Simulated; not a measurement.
# Cd6, HSE06: a self-consistent calculation at fixed positions

Program: an electronic-structure code (development build), plane waves with its own PAW datasets. The cell is a known structure type with other elements put in, then strained and with its atoms displaced. It was generated, and needn't be a real material.

## Input

Lengths are in Å, energies in eV and positions fractional. Keys for the starting density, mixing and convergence are left out.

```yaml
crystal:
  lattice:
    - [0.163179, 4.55584, 4.237413]
    - [4.443917, 0.087562, 4.313029]
    - [4.419775, 4.607314, 0.111705]
  atoms:
    - { symbol: Cd, position: [0.01632, 0.985236, 0.992804] }
    - { symbol: Cd, position: [0.264389, 0.267568, 0.228545] }
    - { symbol: Cd, position: [0.626387, 0.627332, 0.640747] }
    - { symbol: Cd, position: [0.107155, 0.597165, 0.639615] }
    - { symbol: Cd, position: [0.610761, 0.611889, 0.150775] }
    - { symbol: Cd, position: [0.634053, 0.141657, 0.625243] }
kpoints:
  mp_grid: { grid: [2, 2, 2], shift: [0, 0, 0] }
magnetization:
  spin_polarized: false
scf:
  occupations: { method: fermi_dirac }
hamiltonian:
  pseudopotentials: { kind: paw }
  xc: hse06
basis:
  ecutwfc: 420
```

## Result

The hybrid ran on the mesh above. Its free energy and density were then corrected to a 4×4×4 mesh, by adding the change that a PBE run showed between the two meshes.

- Free energy: -49547.7174 eV per cell, -8257.9529 eV per atom (its zero depends on the PAW datasets)
- Valence electrons: 120
- k-points at the start of the run: 8
- Spin: not polarised

Electrons near each atom are the smooth valence density's integral over a sphere (radii in Å: Cd 1.40). The spheres may overlap, only waves up to 11 Å⁻¹ are summed, and the values aren't ionic charges.

| Atom | Electrons |
|---|---|
| Cd 1 | 18.54 |
| Cd 2 | 18.54 |
| Cd 3 | 18.63 |
| Cd 4 | 18.66 |
| Cd 5 | 18.64 |
| Cd 6 | 18.63 |

Long-wave Fourier components of the smooth valence density, as its integral over the cell times exp(-iG·r), in electrons:

| h k l | d, Å | Re | Im |
|---|---|---|---|
| 1 1 1 | 5.179 | -3.69 | -8.24 |
| 0 1 0 | 5.048 | -13.1 | 4.41 |
| 0 0 1 | 4.997 | -4.44 | 8.39 |
| 1 0 0 | 4.924 | -7.58 | 6.41 |
| 1 0 1 | 4.536 | -1.89 | -1.58 |
| 0 1 1 | 4.346 | 2.37 | 1.87 |
| 1 1 0 | 4.216 | 0.74 | 2.44 |
| 1 1 2 | 3.188 | 28.1 | 6.45 |
| 2 1 1 | 3.099 | 27.7 | -7.09 |
| 1 2 1 | 3.094 | 26.8 | 11.1 |
| 1 -1 0 | 3.090 | 27.2 | -2.02 |
| 0 1 -1 | 3.077 | 26.9 | 0.18 |
| 1 0 -1 | 2.962 | 26.9 | -10.5 |
| 2 1 2 | 2.747 | 31.3 | -29.2 |

This state isn't known to be the ground state.
